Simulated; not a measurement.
# O4Fe2Na2, r2SCAN: a self-consistent calculation at fixed positions

Program: an electronic-structure code (development build), plane waves with its own PAW datasets. The cell is a known structure type with other elements put in, at an estimated volume. It was generated, and needn't be a real material.

## Input

Lengths are in Å, energies in eV and positions fractional. Keys for the starting density, mixing and convergence are left out.

```yaml
crystal:
  lattice:
    - [0.0, 5.71255084, 0.0]
    - [2.66152874, -1.42813771, 0.0]
    - [-0.7064186, 1.42813771, -5.22918048]
  atoms:
    - { symbol: O, position: [0.139, 0.761, 0.205] }
    - { symbol: O, position: [0.639, 0.761, 0.205] }
    - { symbol: O, position: [0.361, 0.239, 0.795] }
    - { symbol: O, position: [0.861, 0.239, 0.795] }
    - { symbol: Fe, position: [0.0, 0.0, 0.0] }
    - { symbol: Fe, position: [0.5, 0.0, 0.0] }
    - { symbol: Na, position: [0.25, 0.5, 0.5] }
    - { symbol: Na, position: [0.75, 0.5, 0.5] }
kpoints:
  mp_grid: { grid: [4, 7, 4], shift: [0.0, 0.0, 0.5] }
magnetization:
  spin_polarized: true
scf:
  occupations: { method: methfessel_paxton, width: 0.0456 }
hamiltonian:
  pseudopotentials: { kind: paw }
  xc: r2scan
basis:
  ecutwfc: 500
```

## Result

- Free energy: -14226.4452 eV per cell, -1778.3057 eV per atom (its zero depends on the PAW datasets)
- Energy extrapolated to zero smearing: -14226.4452 eV per cell
- Valence electrons: 74
- k-points at the start of the run: 56 (the crystal's symmetry wasn't imposed)
- Spin: collinear
- Total spin moment of the cell: about 0.0 μB

Electrons near each atom are the smooth valence density's integral over a sphere (radii in Å: O 0.95, Fe 1.40, Na 1.40). The spheres may overlap, only waves up to 11 Å⁻¹ are summed, and the values aren't ionic charges. The spin moments are the program's own, from other spheres that don't overlap.

| Atom | Electrons | Spin moment, μB |
|---|---|---|
| O 1 | 5.79 | -0.09 |
| O 2 | 5.79 | 0.09 |
| O 3 | 5.79 | 0.09 |
| O 4 | 5.79 | -0.09 |
| Fe 5 | 16.05 | -3.82 |
| Fe 6 | 16.05 | 3.82 |
| Na 7 | 8.66 | 0.00 |
| Na 8 | 8.66 | 0.00 |

Long-wave Fourier components of the smooth valence density, as the integral over the cell of the density times exp(-iG·r), in electrons:

| h k l | d, Å | Re | Im |
|---|---|---|---|
| 0 0 1 | 5.229 | 18.1 | 0.00 |
| 0 1 0 | 2.638 | 9.26 | 0.00 |
| 0 0 2 | 2.615 | 19.2 | 0.00 |
| 0 1 -1 | 2.493 | 17.4 | 0.00 |
| 2 0 0 | 2.478 | 4.88 | 0.00 |
| 2 -1 1 | 2.478 | 4.88 | 0.00 |
| 2 0 1 | 2.408 | 16.4 | 0.00 |
| 2 -1 0 | 2.408 | 16.4 | 0.00 |
| 0 1 1 | 2.238 | 43.9 | 0.00 |
| 2 0 -1 | 2.102 | 40.3 | 0.00 |
| 2 -1 2 | 2.102 | 40.3 | 0.00 |
| 0 1 -2 | 1.995 | -1.13 | 0.00 |
| 2 0 2 | 1.979 | 1.47 | 0.00 |
| 2 -1 -1 | 1.979 | 1.45 | 0.00 |

This state isn't known to be the ground state.
